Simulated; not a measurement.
# O8Os2Ge2, PBE: a self-consistent calculation at fixed positions

Program: an electronic-structure code (development build), plane waves with its own PAW datasets. The cell is a known structure type with other elements put in, then strained and with its atoms displaced. It was generated, and needn't be a real material.

## Input

Lengths are in Å, energies in eV and positions fractional. Keys for the starting density, mixing and convergence are left out.

```yaml
crystal:
  lattice:
    - [3.452517, 0.0001, -0.091331]
    - [1.726064, -6.607783, -0.101269]
    - [0.131656, -0.041264, -5.295711]
  atoms:
    - { symbol: O, position: [0.165844, 0.628309, 0.492787] }
    - { symbol: O, position: [0.796606, 0.367285, 0.008251] }
    - { symbol: O, position: [0.859034, 0.347444, 0.498545] }
    - { symbol: O, position: [0.190286, 0.617403, 0.99677] }
    - { symbol: Os, position: [0.066545, 0.834652, 0.755627] }
    - { symbol: Os, position: [0.922554, 0.15966, 0.251036] }
    - { symbol: Ge, position: [0.304344, 0.376487, 0.736326] }
    - { symbol: Ge, position: [0.696113, 0.623557, 0.243361] }
    - { symbol: O, position: [0.62266, 0.802594, 0.747628] }
    - { symbol: O, position: [0.388167, 0.178197, 0.248756] }
    - { symbol: O, position: [0.979447, 0.997992, 0.025704] }
    - { symbol: O, position: [0.005867, 0.000606, 0.489069] }
kpoints:
  mp_grid: { grid: [5, 3, 4], shift: [0.5, 0.0, 0.5] }
magnetization:
  spin_polarized: false
scf:
  occupations: { method: gaussian, width: 0.1563 }
  lower_state_search: "off"
hamiltonian:
  pseudopotentials: { kind: paw }
  xc: pbe
total_charge: -1
basis:
  ecutwfc: 420
```

## Result

- Free energy: -35867.9686 eV per cell, -2988.9974 eV per atom (its zero depends on the PAW datasets)
- Energy extrapolated to zero smearing: -35867.9447 eV per cell
- Valence electrons: 109
- k-points at the start of the run: 30
- Spin: not polarised

Electrons near each atom are the smooth valence density's integral over a sphere (radii in Å: O 0.95, Os 1.40, Ge 1.40). The spheres may overlap, only waves up to 11 Å⁻¹ are summed, and the values aren't ionic charges.

| Atom | Electrons |
|---|---|
| O 1 | 5.82 |
| O 2 | 5.85 |
| O 3 | 5.90 |
| O 4 | 5.85 |
| Os 5 | 17.51 |
| Os 6 | 18.86 |
| Ge 7 | 13.06 |
| Ge 8 | 13.02 |
| O 9 | 6.23 |
| O 10 | 6.23 |
| O 11 | 6.23 |
| O 12 | 6.26 |

Long-wave Fourier components of the smooth valence density, as its integral over the cell times exp(-iG·r), in electrons:

| h k l | d, Å | Re | Im |
|---|---|---|---|
| 0 1 0 | 6.607 | -3.16 | -0.35 |
| 0 0 1 | 5.290 | -0.24 | -1.71 |
| 0 1 1 | 4.162 | -13.8 | -0.23 |
| 0 1 -1 | 4.097 | 13.0 | 3.26 |
| 1 0 0 | 3.338 | 21.7 | 0.95 |
| 1 1 0 | 3.337 | 15.4 | 1.52 |
| 0 2 0 | 3.304 | -7.76 | -1.30 |
| 1 1 1 | 2.893 | -20.9 | -1.11 |
| 1 0 1 | 2.883 | 17.8 | 1.45 |
| 0 2 1 | 2.823 | -37.7 | -2.71 |
| 0 2 -1 | 2.782 | 40.3 | 1.61 |
| 1 0 -1 | 2.767 | -20.7 | 2.66 |
| 1 1 -1 | 2.756 | 23.4 | 1.66 |
| 1 -1 0 | 2.716 | 13.3 | 1.37 |

This state isn't known to be the ground state.
